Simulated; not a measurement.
# I6Y2, a composed functional +U: a self-consistent calculation at fixed positions

Program: an electronic-structure code (development build), plane waves with its own PAW datasets. The cell is strained, with displaced atoms. It was generated, and needn't be a real material.

## Input

Lengths are in Å, energies in eV and positions fractional. Keys for the starting density, mixing and convergence are left out.

```yaml
crystal:
  lattice:
    - [7.625074, 0.00761, 0.142558]
    - [-3.805946, 6.693, -0.096692]
    - [-3.677806, 2.201183, 7.114666]
  atoms:
    - { symbol: I, position: [0.077046, 0.622662, 0.234452] }
    - { symbol: I, position: [0.398481, 0.198227, 0.255854] }
    - { symbol: I, position: [0.740836, 0.899707, 0.278772] }
    - { symbol: I, position: [0.912165, 0.406301, 0.741374] }
    - { symbol: I, position: [0.557938, 0.738128, 0.767365] }
    - { symbol: I, position: [0.237016, 0.067309, 0.769049] }
    - { symbol: "Y", position: [0.205222, 0.819577, 0.510397] }
    - { symbol: "Y", position: [0.828533, 0.1741, 0.476085] }
kpoints:
  mp_grid: { grid: [3, 3, 3], shift: [0.0, 0.5, 0.0] }
magnetization:
  spin_polarized: false
scf:
  occupations: { method: fermi_dirac }
  lower_state_search: "off"
hamiltonian:
  pseudopotentials: { kind: paw }
  xc: { exchange: { rpbe: 0.13, slater: 0.87 }, correlation: pbe }
  hubbard:
    projectors: all-electron-ortho-atomic
    sites: [{ species: "Y", l: d, u_eff: 3.39 }]
basis:
  ecutwfc: 420
```

## Result

- Free energy: -51395.3508 eV per cell, -6424.4188 eV per atom (its zero depends on the PAW datasets)
- Energy extrapolated to zero smearing: -51395.3508 eV per cell
- Valence electrons: 124
- k-points at the start of the run: 14
- Spin: not polarised

Electrons near each atom are the smooth valence density's integral over a sphere (radii in Å: I 1.40, Y 1.40). The spheres may overlap, only waves up to 11 Å⁻¹ are summed, and the values aren't ionic charges.

| Atom | Electrons |
|---|---|
| I 1 | 15.12 |
| I 2 | 15.14 |
| I 3 | 15.10 |
| I 4 | 15.08 |
| I 5 | 15.12 |
| I 6 | 15.05 |
| Y 7 | 8.74 |
| Y 8 | 8.59 |

Eigenvalues of the Hubbard occupation matrices (for one spin):

- Y 7 4d: 0.10 0.11 0.12 0.25 0.27
- Y 8 4d: 0.07 0.10 0.11 0.21 0.27

Long-wave Fourier components of the smooth valence density, as the integral over the cell of the density times exp(-iG·r), in electrons:

| h k l | d, Å | Re | Im |
|---|---|---|---|
| 0 0 1 | 7.191 | -17.3 | -0.54 |
| 0 1 0 | 6.409 | 14.0 | 5.73 |
| 1 0 0 | 6.389 | 6.86 | -3.42 |
| 1 -1 -1 | 6.264 | 16.2 | -4.16 |
| 1 -1 0 | 5.733 | -13.9 | -3.36 |
| 0 1 1 | 5.670 | -5.60 | -5.15 |
| 1 0 -1 | 5.578 | -8.39 | -3.02 |
| 1 0 1 | 4.243 | -3.38 | -3.94 |
| 0 1 -1 | 4.216 | -9.54 | 6.30 |
| 1 -1 -2 | 4.109 | -0.17 | -2.95 |
| 1 1 0 | 3.856 | -21.1 | -7.34 |
| 1 -2 -1 | 3.849 | -22.5 | -4.15 |
| 2 -1 -1 | 3.811 | -24.5 | -8.79 |
| 1 -1 1 | 3.675 | 3.12 | -2.23 |

This state isn't known to be the ground state.
